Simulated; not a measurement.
# K2Er2S4, PBE: a self-consistent calculation at fixed positions

Program: an electronic-structure code (development build), plane waves with its own PAW datasets. The cell is a known structure type with other elements put in, at an estimated volume. It was generated, and needn't be a real material.

## Input

Lengths are in Å, energies in eV and positions fractional. Keys for the starting density, mixing and convergence are left out.

```yaml
crystal:
  lattice:
    - [2.01372545, 3.4878706, 0.0]
    - [-4.0274509, 6.9757412, 0.0]
    - [0.0, -2.32524707, 7.37435374]
  atoms:
    - { symbol: K, position: [0.0, 0.0, 0.0], spin: 0.0 }
    - { symbol: K, position: [0.0, 0.5, 0.0], spin: 0.0 }
    - { symbol: Er, position: [0.5, 0.25, 0.5], spin: 3.0 }
    - { symbol: Er, position: [0.5, 0.75, 0.5], spin: -3.0 }
    - { symbol: S, position: [0.23376, 0.11688, 0.70128], spin: 0.0 }
    - { symbol: S, position: [0.23376, 0.61688, 0.70128], spin: 0.0 }
    - { symbol: S, position: [0.76624, 0.38312, 0.29872], spin: 0.0 }
    - { symbol: S, position: [0.76624, 0.88312, 0.29872], spin: 0.0 }
kpoints:
  mp_grid: { grid: [5, 3, 3], shift: [0.0, 0.5, 0.0] }
magnetization:
  spin_polarized: true
scf:
  occupations: { method: fermi_dirac, width: 0.013 }
hamiltonian:
  pseudopotentials: { kind: paw }
  xc: pbe
basis:
  ecutwfc: 420
```

## Result

- Free energy: -30872.5207 eV per cell, -3859.0651 eV per atom (its zero depends on the PAW datasets)
- Energy extrapolated to zero smearing: -30872.5207 eV per cell
- Valence electrons: 86
- k-points at the start of the run: 23
- Spin: collinear
- Total spin moment of the cell: about 0.0 μB

Electrons near each atom are the smooth valence density's integral over a sphere (radii in Å: K 1.40, Er 1.40, S 1.32). The spheres may overlap, only waves up to 11 Å⁻¹ are summed, and the values aren't ionic charges. The spin moments are the program's own, from other spheres that don't overlap.

| Atom | Electrons | Spin moment, μB |
|---|---|---|
| K 1 | 7.86 | 0.00 |
| K 2 | 7.86 | 0.00 |
| Er 3 | 19.82 | 2.79 |
| Er 4 | 19.82 | -2.79 |
| S 5 | 5.37 | 0.02 |
| S 6 | 5.37 | -0.02 |
| S 7 | 5.37 | 0.02 |
| S 8 | 5.37 | -0.02 |

Long-wave Fourier components of the smooth valence density, as its integral over the cell times exp(-iG·r), in electrons:

| h k l | d, Å | Re | Im |
|---|---|---|---|
| 0 0 1 | 7.374 | -30.8 | 0.00 |
| 0 0 2 | 3.687 | 32.3 | 0.00 |
| 0 2 0 | 3.445 | -18.5 | 0.00 |
| 1 2 -1 | 3.445 | -18.5 | 0.00 |
| 1 0 0 | 3.445 | -18.5 | 0.00 |
| 0 2 -1 | 3.326 | 29.2 | 0.00 |
| 1 2 0 | 3.326 | 29.2 | 0.00 |
| 1 0 -1 | 3.326 | 29.2 | 0.00 |
| 0 2 1 | 2.950 | 48.1 | 0.00 |
| 1 0 1 | 2.950 | 48.1 | 0.00 |
| 1 2 -2 | 2.950 | 48.1 | 0.00 |
| 0 2 -2 | 2.739 | -13.5 | 0.00 |
| 1 2 1 | 2.739 | -13.4 | 0.00 |
| 1 0 -2 | 2.739 | -13.4 | 0.00 |

This state isn't known to be the ground state. An open f shell has many self-consistent states, and a run often ends in a higher one.
